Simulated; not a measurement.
# Np2Os4, LDA +U with spin-orbit coupling: a self-consistent calculation at fixed positions

Program: an electronic-structure code (development build), plane waves with its own PAW datasets. The cell matches entry 1522345 of the Crystallography Open Database, at 1.037 times its volume per atom.

## Input

Lengths are in Å, energies in eV and positions fractional. Keys for the starting density, mixing and convergence are left out.

```yaml
crystal:
  lattice:
    - [0.0, 3.809383, 3.809383]
    - [3.809383, 0.0, 3.809383]
    - [3.809383, 3.809383, 0.0]
  atoms:
    - { symbol: Np, position: [0.0, 0.0, 0.0] }
    - { symbol: Np, position: [0.25, 0.25, 0.25] }
    - { symbol: Os, position: [0.625, 0.625, 0.625] }
    - { symbol: Os, position: [0.125, 0.625, 0.625] }
    - { symbol: Os, position: [0.625, 0.625, 0.125] }
    - { symbol: Os, position: [0.625, 0.125, 0.625] }
kpoints:
  mp_grid: { grid: [4, 4, 4], shift: [0.0, 0.0, 0.0] }
magnetization:
  noncollinear: true
  spin_orbit: true
scf:
  occupations: { method: methfessel_paxton, width: 0.0142 }
hamiltonian:
  pseudopotentials: { kind: paw_fr }
  xc: lda
  hubbard:
    projectors: all-electron-ortho-atomic
    sites: [{ species: Os, l: d, u_eff: 3.5 }]
basis:
  ecutwfc: 420
```

## Result

- Free energy: -73103.8928 eV per cell, -12183.9821 eV per atom (its zero depends on the PAW datasets)
- Energy extrapolated to zero smearing: -73103.8926 eV per cell
- Valence electrons: 94
- k-points at the start of the run: 8
- Spin: spinor wavefunctions, with every site's spin moment under 0.01 μB

Electrons near each atom are the smooth valence density's integral over a sphere (radii in Å: Np 1.40, Os 1.40). The spheres may overlap, only waves up to 11 Å⁻¹ are summed, and the values aren't ionic charges.

| Atom | Electrons |
|---|---|
| Np 1 | 12.06 |
| Np 2 | 12.06 |
| Os 3 | 15.01 |
| Os 4 | 15.01 |
| Os 5 | 15.01 |
| Os 6 | 15.01 |

Eigenvalues of the Hubbard occupation matrices (spin and orbital together):

- Os 3 5d: 0.57 0.57 0.60 0.60 0.64 0.64 0.79 0.79 0.84 0.84
- Os 4 5d: 0.57 0.57 0.60 0.60 0.64 0.64 0.79 0.79 0.84 0.84
- Os 5 5d: 0.57 0.57 0.60 0.60 0.64 0.64 0.79 0.79 0.84 0.84
- Os 6 5d: 0.57 0.57 0.60 0.60 0.64 0.64 0.79 0.79 0.84 0.84

Long-wave Fourier components of the smooth valence density, as the integral over the cell of the density times exp(-iG·r), in electrons:

| h k l | d, Å | Re | Im |
|---|---|---|---|
| 0 0 1 | 4.399 | -7.34 | 7.34 |
| 0 1 0 | 4.399 | -7.34 | 7.34 |
| 1 0 0 | 4.399 | -7.34 | 7.34 |
| 1 1 1 | 4.399 | -7.34 | -7.34 |
| 0 1 -1 | 2.694 | 10.7 | 0.00 |
| 1 0 -1 | 2.694 | 10.7 | 0.00 |
| 1 1 2 | 2.694 | 10.7 | 0.00 |
| 1 2 1 | 2.694 | 10.7 | 0.00 |
| 1 -1 0 | 2.694 | 10.7 | 0.00 |
| 2 1 1 | 2.694 | 10.7 | 0.00 |
| 0 1 2 | 2.297 | 13.1 | 13.1 |
| 0 2 1 | 2.297 | 13.1 | 13.1 |
| 1 0 2 | 2.297 | 13.1 | 13.1 |
| 1 1 -1 | 2.297 | 13.1 | -13.1 |

A later search on this cell and these settings reached a lower state, so the state above isn't the ground state. An open f shell has many self-consistent states, and a run often ends in a higher one.
